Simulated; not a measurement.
# Rb2Cu6S4, PBE: a self-consistent calculation at fixed positions

Program: an electronic-structure code (development build), plane waves with its own PAW datasets. The cell is strained, with displaced atoms. It was generated, and needn't be a real material.

## Input

Lengths are in Å, energies in eV and positions fractional. Keys for the starting density, mixing and convergence are left out.

```yaml
crystal:
  lattice:
    - [-0.025068, 4.002917, -0.103124]
    - [7.438861, -2.048569, -0.054536]
    - [3.28369, 0.182465, -7.723022]
  atoms:
    - { symbol: Rb, position: [0.135108, 0.242504, 0.970971] }
    - { symbol: Rb, position: [0.844265, 0.723936, 0.044043] }
    - { symbol: Cu, position: [0.640172, 0.216499, 0.335811] }
    - { symbol: Cu, position: [0.41556, 0.807749, 0.647996] }
    - { symbol: Cu, position: [0.691185, 0.40052, 0.558172] }
    - { symbol: Cu, position: [0.315365, 0.644545, 0.41978] }
    - { symbol: Cu, position: [0.052965, 0.125663, 0.607658] }
    - { symbol: Cu, position: [0.926546, 0.865534, 0.40435] }
    - { symbol: S, position: [0.486232, 0.950552, 0.239178] }
    - { symbol: S, position: [0.545361, 0.055718, 0.758953] }
    - { symbol: S, position: [0.211614, 0.383975, 0.332925] }
    - { symbol: S, position: [0.79618, 0.613177, 0.680354] }
kpoints:
  mp_grid: { grid: [5, 3, 3], shift: [0.0, 0.5, 0.0] }
magnetization:
  spin_polarized: false
scf:
  occupations: { method: fermi_dirac }
  lower_state_search: "off"
hamiltonian:
  pseudopotentials: { kind: paw }
  xc: pbe
basis:
  ecutwfc: 420
```

## Result

- Free energy: -49898.8828 eV per cell, -4158.2402 eV per atom (its zero depends on the PAW datasets)
- Energy extrapolated to zero smearing: -49898.8799 eV per cell
- Valence electrons: 156
- k-points at the start of the run: 23
- Spin: not polarised

Electrons near each atom are the smooth valence density's integral over a sphere (radii in Å: Rb 1.40, Cu 1.40, S 1.32). The spheres may overlap, only waves up to 11 Å⁻¹ are summed, and the values aren't ionic charges.

| Atom | Electrons |
|---|---|
| Rb 1 | 7.49 |
| Rb 2 | 7.49 |
| Cu 3 | 18.51 |
| Cu 4 | 18.51 |
| Cu 5 | 18.60 |
| Cu 6 | 18.81 |
| Cu 7 | 18.69 |
| Cu 8 | 18.70 |
| S 9 | 5.51 |
| S 10 | 5.48 |
| S 11 | 5.43 |
| S 12 | 5.44 |

Long-wave Fourier components of the smooth valence density, as its integral over the cell times exp(-iG·r), in electrons:

| h k l | d, Å | Re | Im |
|---|---|---|---|
| 0 0 1 | 7.668 | -71.2 | -2.68 |
| 0 1 0 | 6.790 | 10.3 | 3.20 |
| 0 1 1 | 6.574 | -0.43 | -1.37 |
| 0 1 -1 | 4.293 | 2.35 | -7.40 |
| 0 1 2 | 4.131 | -18.3 | 1.08 |
| 1 -1 0 | 3.870 | -5.03 | 2.47 |
| 0 0 2 | 3.834 | 15.4 | 0.26 |
| 1 0 0 | 3.803 | -5.41 | 7.49 |
| 0 2 1 | 3.710 | 7.08 | 1.39 |
| 1 0 1 | 3.652 | 12.1 | -3.52 |
| 1 -1 -1 | 3.548 | 12.1 | -5.38 |
| 0 2 0 | 3.395 | -29.7 | 1.28 |
| 1 -1 1 | 3.368 | 2.07 | 3.38 |
| 0 2 2 | 3.287 | 0.65 | -4.68 |

This state isn't known to be the ground state.
